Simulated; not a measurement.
# Na2Ge2Nb2, r2SCAN: a self-consistent calculation at fixed positions

Program: an electronic-structure code (development build), plane waves with its own PAW datasets. The cell is a known structure type with other elements put in, at an estimated volume. It was generated, and needn't be a real material.

## Input

Lengths are in Å, energies in eV and positions fractional. Keys for the starting density, mixing and convergence are left out.

```yaml
crystal:
  lattice:
    - [4.241036, 0.0, 0.0]
    - [0.0, 4.241036, 0.0]
    - [0.0, 0.0, 7.564404]
  atoms:
    - { symbol: Na, position: [0.25, 0.25, 0.618] }
    - { symbol: Na, position: [0.75, 0.75, 0.382] }
    - { symbol: Ge, position: [0.25, 0.25, 0.217] }
    - { symbol: Ge, position: [0.75, 0.75, 0.783] }
    - { symbol: Nb, position: [0.75, 0.25, 0.0] }
    - { symbol: Nb, position: [0.25, 0.75, 0.0] }
kpoints:
  mp_grid: { grid: [4, 4, 3], shift: [0.5, 0.5, 0.0] }
magnetization:
  spin_polarized: false
scf:
  occupations: { method: methfessel_paxton, width: 0.0426 }
  lower_state_search: "off"
hamiltonian:
  pseudopotentials: { kind: paw }
  xc: r2scan
basis:
  ecutwfc: 500
```

## Result

- Free energy: -20710.8259 eV per cell, -3451.8043 eV per atom (its zero depends on the PAW datasets)
- Energy extrapolated to zero smearing: -20710.8253 eV per cell
- Valence electrons: 72
- k-points at the start of the run: 6
- Spin: not polarised

Electrons near each atom are the smooth valence density's integral over a sphere (radii in Å: Na 1.40, Ge 1.40, Nb 1.40). The spheres may overlap, only waves up to 11 Å⁻¹ are summed, and the values aren't ionic charges.

| Atom | Electrons |
|---|---|
| Na 1 | 8.22 |
| Na 2 | 8.22 |
| Ge 3 | 13.16 |
| Ge 4 | 13.16 |
| Nb 5 | 11.25 |
| Nb 6 | 11.25 |

Long-wave Fourier components of the smooth valence density, as its integral over the cell times exp(-iG·r), in electrons:

| h k l | d, Å | Re | Im |
|---|---|---|---|
| 0 0 1 | 7.564 | 16.2 | 0.00 |
| 0 0 2 | 3.782 | -2.17 | 0.00 |
| 0 1 1 | 3.699 | -11.5 | 0.00 |
| 0 1 -1 | 3.699 | 11.5 | 0.00 |
| 1 0 1 | 3.699 | -11.5 | 0.00 |
| 1 0 -1 | 3.699 | 11.5 | 0.00 |
| 1 1 0 | 2.999 | -19.4 | 0.00 |
| 1 -1 0 | 2.999 | 19.4 | 0.00 |
| 0 1 2 | 2.823 | -20.5 | 0.00 |
| 0 1 -2 | 2.823 | 20.5 | 0.00 |
| 1 0 2 | 2.823 | -20.5 | 0.00 |
| 1 0 -2 | 2.823 | 20.5 | 0.00 |
| 1 1 1 | 2.788 | 18.0 | 0.00 |
| 1 1 -1 | 2.788 | 18.0 | 0.00 |

This state isn't known to be the ground state.
